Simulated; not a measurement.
# O4Ce2K2, PBE +U: a self-consistent calculation at fixed positions

Program: an electronic-structure code (development build), plane waves with its own PAW datasets. The cell is a known structure type with other elements put in, at an estimated volume. It was generated, and needn't be a real material.

## Input

Lengths are in Å, energies in eV and positions fractional. Keys for the starting density, mixing and convergence are left out.

```yaml
crystal:
  lattice:
    - [1.719558, 0.992788, 6.446268]
    - [-1.719558, 2.978364, 0.0]
    - [5.158674, -0.992788, -6.446268]
  atoms:
    - { symbol: O, position: [0.446, 0.777, 0.777], spin: 0.0 }
    - { symbol: O, position: [0.946, 0.777, 0.277], spin: 0.0 }
    - { symbol: O, position: [0.054, 0.223, 0.723], spin: 0.0 }
    - { symbol: O, position: [0.554, 0.223, 0.223], spin: 0.0 }
    - { symbol: Ce, position: [0.0, 0.5, 0.5], spin: 1.0 }
    - { symbol: Ce, position: [0.5, 0.5, 0.0], spin: -1.0 }
    - { symbol: K, position: [0.0, 0.0, 0.0], spin: 0.0 }
    - { symbol: K, position: [0.5, 0.0, 0.5], spin: 0.0 }
kpoints:
  mp_grid: { grid: [4, 6, 3], shift: [0.0, 0.0, 0.5] }
magnetization:
  spin_polarized: true
scf:
  occupations: { method: fermi_dirac }
hamiltonian:
  pseudopotentials: { kind: paw }
  xc: pbe
  hubbard:
    projectors: atomic
    sites:
      - { species: Ce, l: f, u_eff: 3.85 }
      - { species: O, l: p, u_eff: 3.42 }
    double_counting: amf
basis:
  ecutwfc: 420
```

## Result

- Free energy: -18508.1471 eV per cell, -2313.5184 eV per atom (its zero depends on the PAW datasets)
- Energy extrapolated to zero smearing: -18508.1470 eV per cell
- Valence electrons: 66
- k-points at the start of the run: 38 (the crystal's symmetry wasn't imposed)
- Spin: collinear
- Total spin moment of the cell: about 0.0 μB

Electrons near each atom are the smooth valence density's integral over a sphere (radii in Å: O 0.95, Ce 1.40, K 1.40). The spheres may overlap, only waves up to 11 Å⁻¹ are summed, and the values aren't ionic charges. The spin moments are the program's own, from other spheres that don't overlap.

| Atom | Electrons | Spin moment, μB |
|---|---|---|
| O 1 | 5.74 | 0.00 |
| O 2 | 5.74 | 0.00 |
| O 3 | 5.74 | 0.00 |
| O 4 | 5.74 | 0.00 |
| Ce 5 | 9.81 | 0.85 |
| Ce 6 | 9.81 | -0.85 |
| K 7 | 7.88 | 0.00 |
| K 8 | 7.88 | 0.00 |

Long-wave Fourier components of the smooth valence density, as its integral over the cell times exp(-iG·r), in electrons:

| h k l | d, Å | Re | Im |
|---|---|---|---|
| 1 0 -1 | 6.446 | -15.2 | 0.00 |
| 2 0 -2 | 3.223 | 11.0 | 0.00 |
| 0 1 0 | 2.944 | 3.88 | 0.00 |
| 0 1 -2 | 2.944 | 3.88 | 0.00 |
| 1 0 1 | 2.944 | 3.88 | 0.00 |
| 1 1 -1 | 2.846 | 1.59 | 0.00 |
| 0 0 2 | 2.846 | 1.59 | 0.00 |
| 1 -1 1 | 2.846 | 1.59 | 0.00 |
| 1 -1 -1 | 2.536 | 28.0 | 0.00 |
| 1 1 -3 | 2.536 | 28.0 | 0.00 |
| 2 0 0 | 2.536 | 28.0 | 0.00 |
| 2 1 -2 | 2.360 | 13.1 | 0.00 |
| 1 0 -3 | 2.360 | 13.1 | 0.00 |
| 2 -1 0 | 2.360 | 13.1 | 0.00 |

This state isn't known to be the ground state. An open f shell has many self-consistent states, and a run often ends in a higher one.
